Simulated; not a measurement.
# Ti2S4, r2SCAN: a self-consistent calculation at fixed positions

Program: an electronic-structure code (development build), plane waves with its own PAW datasets. The cell is strained, with displaced atoms. It was generated, and needn't be a real material.

## Input

Lengths are in Å, energies in eV and positions fractional. Keys for the starting density, mixing and convergence are left out.

```yaml
crystal:
  lattice:
    - [2.966699, 5.170855, -0.000475]
    - [3.007942, -1.747331, 0.010009]
    - [1.076057, 0.011448, -11.91658]
  atoms:
    - { symbol: Ti, position: [0.981862, 0.971838, 0.980953] }
    - { symbol: Ti, position: [0.469736, 0.46169, 0.027261] }
    - { symbol: S, position: [0.283687, 0.092402, 0.869602] }
    - { symbol: S, position: [0.85894, 0.535222, 0.867235] }
    - { symbol: S, position: [0.134818, 0.477635, 0.125964] }
    - { symbol: S, position: [0.636708, 0.979326, 0.124343] }
kpoints:
  mp_grid: { grid: [3, 5, 2], shift: [0.5, 0.5, 0.0] }
magnetization:
  spin_polarized: false
scf:
  occupations: { method: fermi_dirac }
  lower_state_search: "off"
hamiltonian:
  pseudopotentials: { kind: paw }
  xc: r2scan
basis:
  ecutwfc: 500
```

## Result

- Free energy: -8639.7151 eV per cell, -1439.9525 eV per atom (its zero depends on the PAW datasets)
- Energy extrapolated to zero smearing: -8639.7125 eV per cell
- Valence electrons: 48
- k-points at the start of the run: 16
- Spin: not polarised

Electrons near each atom are the smooth valence density's integral over a sphere (radii in Å: Ti 1.40, S 1.32). The spheres may overlap, only waves up to 11 Å⁻¹ are summed, and the values aren't ionic charges.

| Atom | Electrons |
|---|---|
| Ti 1 | 11.11 |
| Ti 2 | 10.94 |
| S 3 | 5.31 |
| S 4 | 5.36 |
| S 5 | 5.34 |
| S 6 | 5.42 |

Long-wave Fourier components of the smooth valence density, as the integral over the cell of the density times exp(-iG·r), in electrons:

| h k l | d, Å | Re | Im |
|---|---|---|---|
| 0 0 1 | 11.919 | 38.4 | -0.25 |
| 0 0 2 | 5.960 | 18.7 | -1.02 |
| 1 0 0 | 5.955 | 2.25 | -1.78 |
| 1 0 1 | 5.428 | 1.72 | 2.83 |
| 1 0 -1 | 5.231 | 1.35 | -5.57 |
| 1 0 2 | 4.313 | 0.19 | 6.19 |
| 1 0 -2 | 4.118 | 0.19 | -7.26 |
| 0 0 3 | 3.973 | 4.45 | -1.87 |
| 0 1 0 | 3.469 | -0.31 | -1.60 |
| 0 1 1 | 3.400 | 0.15 | 0.69 |
| 1 0 3 | 3.378 | -0.97 | 7.46 |
| 0 1 -1 | 3.266 | -0.23 | -3.05 |
| 1 0 -3 | 3.237 | 0.05 | -7.29 |
| 0 1 2 | 3.100 | 0.41 | 3.40 |

This state isn't known to be the ground state.
